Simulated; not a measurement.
# Re2Br11C4, a composed functional: a self-consistent calculation at fixed positions

Program: an electronic-structure code (development build), plane waves with its own PAW datasets. The cell is a crystal's, with a point defect. It was generated, and needn't be a real material.

## Input

Lengths are in Å, energies in eV and positions fractional. Keys for the starting density, mixing and convergence are left out.

```yaml
crystal:
  lattice:
    - [-4.869582, -0.072411, 4.962949]
    - [4.9303, 0.094245, 5.023667]
    - [0.166656, 9.962774, 0.021834]
  atoms:
    - { symbol: Re, position: [0.99927, 0.994407, 0.998073] }
    - { symbol: Re, position: [0.487526, 0.494313, 0.490338] }
    - { symbol: Br, position: [0.254675, 0.735881, 0.501369] }
    - { symbol: Br, position: [0.755399, 0.240616, 0.994931] }
    - { symbol: Br, position: [0.009367, 0.010336, 0.242875] }
    - { symbol: Br, position: [0.498806, 0.505503, 0.743497] }
    - { symbol: Br, position: [0.732726, 0.252395, 0.510434] }
    - { symbol: Br, position: [0.984869, 0.006264, 0.755605] }
    - { symbol: Br, position: [0.496789, 0.496041, 0.270437] }
    - { symbol: Br, position: [0.243759, 0.24037, 0.001789] }
    - { symbol: Br, position: [0.750568, 0.733404, 0.499906] }
    - { symbol: Br, position: [0.263291, 0.245606, 0.498374] }
    - { symbol: Br, position: [0.767724, 0.754821, 0.999042] }
    - { symbol: C, position: [0.991866, 0.484582, 0.252482] }
    - { symbol: C, position: [0.49548, 0.989005, 0.753777] }
    - { symbol: C, position: [0.003352, 0.500247, 0.747792] }
    - { symbol: C, position: [0.508744, 0.007033, 0.256467] }
kpoints:
  mp_grid: { grid: [3, 3, 2], shift: [0.5, 0.5, 0.0] }
magnetization:
  spin_polarized: false
scf:
  occupations: { method: fermi_dirac, width: 0.0755 }
  lower_state_search: "off"
hamiltonian:
  pseudopotentials: { kind: paw }
  xc:
    exchange: { pbe: { weight: 1.0, kappa: 0.779, mu: 0.2421 } }
    correlation: lda
total_charge: 1
basis:
  ecutwfc: 420
```

## Result

- Free energy: -54156.1006 eV per cell, -3185.6530 eV per atom (its zero depends on the PAW datasets)
- Energy extrapolated to zero smearing: -54155.8074 eV per cell
- Valence electrons: 122
- k-points at the start of the run: 10
- Spin: not polarised

Electrons near each atom are the smooth valence density's integral over a sphere (radii in Å: Re 1.40, Br 1.40, C 1.06). The spheres may overlap, only waves up to 11 Å⁻¹ are summed, and the values aren't ionic charges.

| Atom | Electrons |
|---|---|
| Re 1 | 13.63 |
| Re 2 | 13.96 |
| Br 3 | 6.14 |
| Br 4 | 6.05 |
| Br 5 | 6.04 |
| Br 6 | 6.03 |
| Br 7 | 6.11 |
| Br 8 | 6.06 |
| Br 9 | 6.27 |
| Br 10 | 6.05 |
| Br 11 | 6.03 |
| Br 12 | 6.11 |
| Br 13 | 6.10 |
| C 14 | 2.83 |
| C 15 | 2.82 |
| C 16 | 2.82 |
| C 17 | 2.83 |

Long-wave Fourier components of the smooth valence density, as its integral over the cell times exp(-iG·r), in electrons:

| h k l | d, Å | Re | Im |
|---|---|---|---|
| 0 0 1 | 9.958 | -7.22 | -0.01 |
| 0 1 0 | 7.036 | -0.21 | -6.82 |
| 1 0 0 | 6.951 | -0.21 | 5.20 |
| 0 1 1 | 5.821 | 27.2 | -3.87 |
| 1 0 -1 | 5.757 | 29.3 | 5.74 |
| 0 1 -1 | 5.674 | 28.6 | -5.35 |
| 1 0 1 | 5.644 | 26.9 | 7.13 |
| 1 1 0 | 4.993 | 25.7 | 2.05 |
| 0 0 2 | 4.979 | 25.8 | 2.54 |
| 1 -1 0 | 4.898 | 35.6 | 0.35 |
| 1 1 1 | 4.471 | -5.20 | -0.93 |
| 1 1 -1 | 4.456 | -4.41 | -1.20 |
| 1 -1 -1 | 4.455 | 5.23 | 1.39 |
| 1 -1 1 | 4.337 | 3.60 | -0.67 |

This state isn't known to be the ground state.
